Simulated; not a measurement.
# O6Ti2B2, a composed functional: a self-consistent calculation at fixed positions

Program: an electronic-structure code (development build), plane waves with its own PAW datasets. The cell is disordered. It was generated, and needn't be a real material.

## Input

Lengths are in Å, energies in eV and positions fractional. Keys for the starting density, mixing and convergence are left out.

```yaml
crystal:
  lattice:
    - [4.563097, 0.201919, 0.808163]
    - [0.414319, 4.135539, 0.342173]
    - [0.557904, -0.582507, 5.437585]
  atoms:
    - { symbol: O, position: [0.454589, 0.289985, 0.161104] }
    - { symbol: O, position: [0.942158, 0.812962, 0.994786] }
    - { symbol: O, position: [0.010946, 0.058598, 0.745923] }
    - { symbol: O, position: [0.3027, 0.986669, 0.344257] }
    - { symbol: O, position: [0.807041, 0.349797, 0.980154] }
    - { symbol: O, position: [0.325964, 0.146828, 0.871155] }
    - { symbol: Ti, position: [0.771246, 0.05379, 0.414685] }
    - { symbol: Ti, position: [0.189781, 0.523809, 0.578575] }
    - { symbol: B, position: [0.059186, 0.462478, 0.168155] }
    - { symbol: B, position: [0.598438, 0.7673, 0.886533] }
kpoints:
  mp_grid: { grid: [4, 5, 4], shift: [0.5, 0.0, 0.0] }
magnetization:
  spin_polarized: false
scf:
  occupations: { method: gaussian, width: 0.0183 }
  lower_state_search: "off"
hamiltonian:
  pseudopotentials: { kind: paw }
  xc: { exchange: pbe, correlation: pbe }
basis:
  ecutwfc: 420
```

## Result

- Free energy: -8696.2982 eV per cell, -869.6298 eV per atom (its zero depends on the PAW datasets)
- Energy extrapolated to zero smearing: -8696.2977 eV per cell
- Valence electrons: 66
- k-points at the start of the run: 40
- Spin: not polarised

Electrons near each atom are the smooth valence density's integral over a sphere (radii in Å: O 0.95, Ti 1.40, B 1.15). The spheres may overlap, only waves up to 11 Å⁻¹ are summed, and the values aren't ionic charges.

| Atom | Electrons |
|---|---|
| O 1 | 5.50 |
| O 2 | 5.58 |
| O 3 | 5.53 |
| O 4 | 5.52 |
| O 5 | 5.51 |
| O 6 | 5.48 |
| Ti 7 | 10.57 |
| Ti 8 | 10.61 |
| B 9 | 2.52 |
| B 10 | 2.23 |

Long-wave Fourier components of the smooth valence density, as its integral over the cell times exp(-iG·r), in electrons:

| h k l | d, Å | Re | Im |
|---|---|---|---|
| 0 0 1 | 5.288 | -0.32 | 0.22 |
| 1 0 0 | 4.408 | 7.66 | -3.65 |
| 0 1 0 | 4.113 | 8.53 | -9.86 |
| 1 0 1 | 3.959 | 3.65 | 12.8 |
| 0 1 -1 | 3.342 | -0.43 | 0.48 |
| 1 1 0 | 3.290 | 0.42 | 11.6 |
| 0 1 1 | 3.159 | -3.92 | -5.21 |
| 1 1 1 | 3.014 | 1.00 | -7.13 |
| 1 0 -1 | 3.006 | -4.85 | -2.26 |
| 1 -1 0 | 2.787 | -0.13 | -0.15 |
| 1 -1 1 | 2.714 | 2.37 | -11.4 |
| 0 0 2 | 2.644 | 6.56 | 5.64 |
| 1 1 -1 | 2.615 | -5.06 | -6.42 |
| 1 0 2 | 2.602 | -1.67 | 5.23 |

This state isn't known to be the ground state.
